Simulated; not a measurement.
# SrTl, a composed functional: a self-consistent calculation at fixed positions

Program: an electronic-structure code (development build), plane waves with its own PAW datasets. The cell matches entry 1540774 of the Crystallography Open Database, at 0.963 times its volume per atom.

## Input

Lengths are in Å, energies in eV and positions fractional. Keys for the starting density, mixing and convergence are left out.

```yaml
crystal:
  lattice:
    - [3.98184119, 0.0, 0.0]
    - [0.0, 3.98184119, 0.0]
    - [0.0, 0.0, 3.98184119]
  atoms:
    - { symbol: Sr, position: [0.0, 0.0, 0.0] }
    - { symbol: Tl, position: [0.5, 0.5, 0.5] }
kpoints:
  mp_grid: { grid: [5, 5, 5], shift: [0.0, 0.0, 0.0] }
magnetization:
  spin_polarized: false
scf:
  occupations: { method: fermi_dirac }
  lower_state_search: "off"
hamiltonian:
  pseudopotentials: { kind: paw }
  xc: { exchange: { rpw86: 0.46, slater: 0.54 }, correlation: lyp }
basis:
  ecutwfc: 420
```

## Result

- Free energy: -14739.1423 eV per cell, -7369.5712 eV per atom (its zero depends on the PAW datasets)
- Energy extrapolated to zero smearing: -14739.1112 eV per cell
- Valence electrons: 23
- k-points at the start of the run: 10
- Spin: not polarised

Electrons near each atom are the smooth valence density's integral over a sphere (radii in Å: Sr 1.40, Tl 1.40). The spheres may overlap, only waves up to 11 Å⁻¹ are summed, and the values aren't ionic charges.

| Atom | Electrons |
|---|---|
| Sr 1 | 8.06 |
| Tl 2 | 11.36 |

Long-wave Fourier components of the smooth valence density, as its integral over the cell times exp(-iG·r), in electrons:

| h k l | d, Å | Re | Im |
|---|---|---|---|
| 0 0 1 | 3.982 | -2.84 | 0.00 |
| 0 1 0 | 3.982 | -2.84 | 0.00 |
| 1 0 0 | 3.982 | -2.84 | 0.00 |
| 0 1 1 | 2.816 | 10.6 | 0.00 |
| 0 1 -1 | 2.816 | 10.6 | 0.00 |
| 1 0 1 | 2.816 | 10.6 | 0.00 |
| 1 0 -1 | 2.816 | 10.6 | 0.00 |
| 1 1 0 | 2.816 | 10.6 | 0.00 |
| 1 -1 0 | 2.816 | 10.6 | 0.00 |
| 1 1 1 | 2.299 | -1.58 | 0.00 |
| 1 1 -1 | 2.299 | -1.58 | 0.00 |
| 1 -1 1 | 2.299 | -1.58 | 0.00 |
| 1 -1 -1 | 2.299 | -1.58 | 0.00 |
| 0 0 2 | 1.991 | 5.99 | 0.00 |

This state isn't known to be the ground state.
